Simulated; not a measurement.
# Li2Ce2Ru2, r2SCAN: a self-consistent calculation at fixed positions

Program: an electronic-structure code (development build), plane waves with its own PAW datasets. The cell is a known structure type with other elements put in, at an estimated volume. It was generated, and needn't be a real material.

## Input

Lengths are in Å, energies in eV and positions fractional. Keys for the starting density, mixing and convergence are left out.

```yaml
crystal:
  lattice:
    - [4.085816, 0.0, 0.0]
    - [0.0, 4.085816, 0.0]
    - [0.0, 0.0, 6.867586]
  atoms:
    - { symbol: Li, position: [0.25, 0.25, 0.175] }
    - { symbol: Li, position: [0.75, 0.75, 0.825] }
    - { symbol: Ce, position: [0.25, 0.25, 0.679] }
    - { symbol: Ce, position: [0.75, 0.75, 0.321] }
    - { symbol: Ru, position: [0.75, 0.25, 0.0] }
    - { symbol: Ru, position: [0.25, 0.75, 0.0] }
kpoints:
  mp_grid: { grid: [5, 5, 3], shift: [0.5, 0.5, 0.0] }
magnetization:
  spin_polarized: false
scf:
  occupations: { method: fermi_dirac }
  lower_state_search: standard
hamiltonian:
  pseudopotentials: { kind: paw }
  xc: r2scan
basis:
  ecutwfc: 500
```

## Result

- Free energy: -25369.6251 eV per cell, -4228.2709 eV per atom (its zero depends on the PAW datasets)
- Energy extrapolated to zero smearing: -25369.4242 eV per cell
- Valence electrons: 62
- k-points at the start of the run: 12
- Spin: not polarised

Electrons near each atom are the smooth valence density's integral over a sphere (radii in Å: Li 1.40, Ce 1.40, Ru 1.40). The spheres may overlap, only waves up to 11 Å⁻¹ are summed, and the values aren't ionic charges.

| Atom | Electrons |
|---|---|
| Li 1 | 3.66 |
| Li 2 | 3.66 |
| Ce 3 | 9.39 |
| Ce 4 | 9.39 |
| Ru 5 | 15.25 |
| Ru 6 | 15.25 |

Long-wave Fourier components of the smooth valence density, as its integral over the cell times exp(-iG·r), in electrons:

| h k l | d, Å | Re | Im |
|---|---|---|---|
| 0 0 1 | 6.868 | 23.1 | 0.00 |
| 0 1 1 | 3.511 | 6.72 | 0.00 |
| 0 1 -1 | 3.511 | -6.72 | 0.00 |
| 1 0 1 | 3.511 | 6.72 | 0.00 |
| 1 0 -1 | 3.511 | -6.72 | 0.00 |
| 0 0 2 | 3.434 | 12.2 | 0.00 |
| 1 1 0 | 2.889 | 6.59 | 0.00 |
| 1 -1 0 | 2.889 | -6.59 | 0.00 |
| 1 1 1 | 2.663 | 18.6 | 0.00 |
| 1 1 -1 | 2.663 | 18.6 | 0.00 |
| 1 -1 1 | 2.663 | -18.6 | 0.00 |
| 1 -1 -1 | 2.663 | -18.6 | 0.00 |
| 0 1 2 | 2.629 | -8.26 | 0.00 |
| 0 1 -2 | 2.629 | 8.26 | 0.00 |

This state isn't known to be the ground state.
